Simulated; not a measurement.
# STl, PBE: a self-consistent calculation at fixed positions

Program: an electronic-structure code (development build), plane waves with its own PAW datasets. The cell is a known structure type with other elements put in, at an estimated volume. It was generated, and needn't be a real material.

## Input

Lengths are in Å, energies in eV and positions fractional. Keys for the starting density, mixing and convergence are left out.

```yaml
crystal:
  lattice:
    - [0.0, 2.86873, 2.86873]
    - [2.86873, 0.0, 2.86873]
    - [2.86873, 2.86873, 0.0]
  atoms:
    - { symbol: S, position: [0.5, 0.5, 0.5] }
    - { symbol: Tl, position: [0.0, 0.0, 0.0] }
kpoints:
  mp_grid: { grid: [5, 5, 5], shift: [0.0, 0.0, 0.0] }
magnetization:
  spin_polarized: false
scf:
  occupations: { method: fermi_dirac, width: 0.1243 }
  lower_state_search: "off"
hamiltonian:
  pseudopotentials: { kind: paw }
  xc: pbe
basis:
  ecutwfc: 420
```

## Result

- Free energy: -12346.5149 eV per cell, -6173.2574 eV per atom (its zero depends on the PAW datasets)
- Energy extrapolated to zero smearing: -12346.4823 eV per cell
- Valence electrons: 19
- k-points at the start of the run: 10
- Spin: not polarised

Electrons near each atom are the smooth valence density's integral over a sphere (radii in Å: S 1.32, Tl 1.40). The spheres may overlap, only waves up to 11 Å⁻¹ are summed, and the values aren't ionic charges.

| Atom | Electrons |
|---|---|
| S 1 | 5.21 |
| Tl 2 | 11.21 |

Long-wave Fourier components of the smooth valence density, as its integral over the cell times exp(-iG·r), in electrons:

| h k l | d, Å | Re | Im |
|---|---|---|---|
| 0 0 1 | 3.312 | 4.54 | 0.00 |
| 0 1 0 | 3.312 | 4.54 | 0.00 |
| 1 0 0 | 3.312 | 4.54 | 0.00 |
| 1 1 1 | 3.312 | 4.54 | 0.00 |
| 0 1 1 | 2.869 | 9.00 | 0.00 |
| 1 0 1 | 2.869 | 9.00 | 0.00 |
| 1 1 0 | 2.869 | 9.00 | 0.00 |
| 0 1 -1 | 2.029 | 4.77 | 0.00 |
| 1 0 -1 | 2.029 | 4.77 | 0.00 |
| 1 1 2 | 2.029 | 4.77 | 0.00 |
| 1 2 1 | 2.029 | 4.77 | 0.00 |
| 1 -1 0 | 2.029 | 4.77 | 0.00 |
| 2 1 1 | 2.029 | 4.77 | 0.00 |
| 1 1 -1 | 1.730 | 2.53 | 0.00 |

This state isn't known to be the ground state.
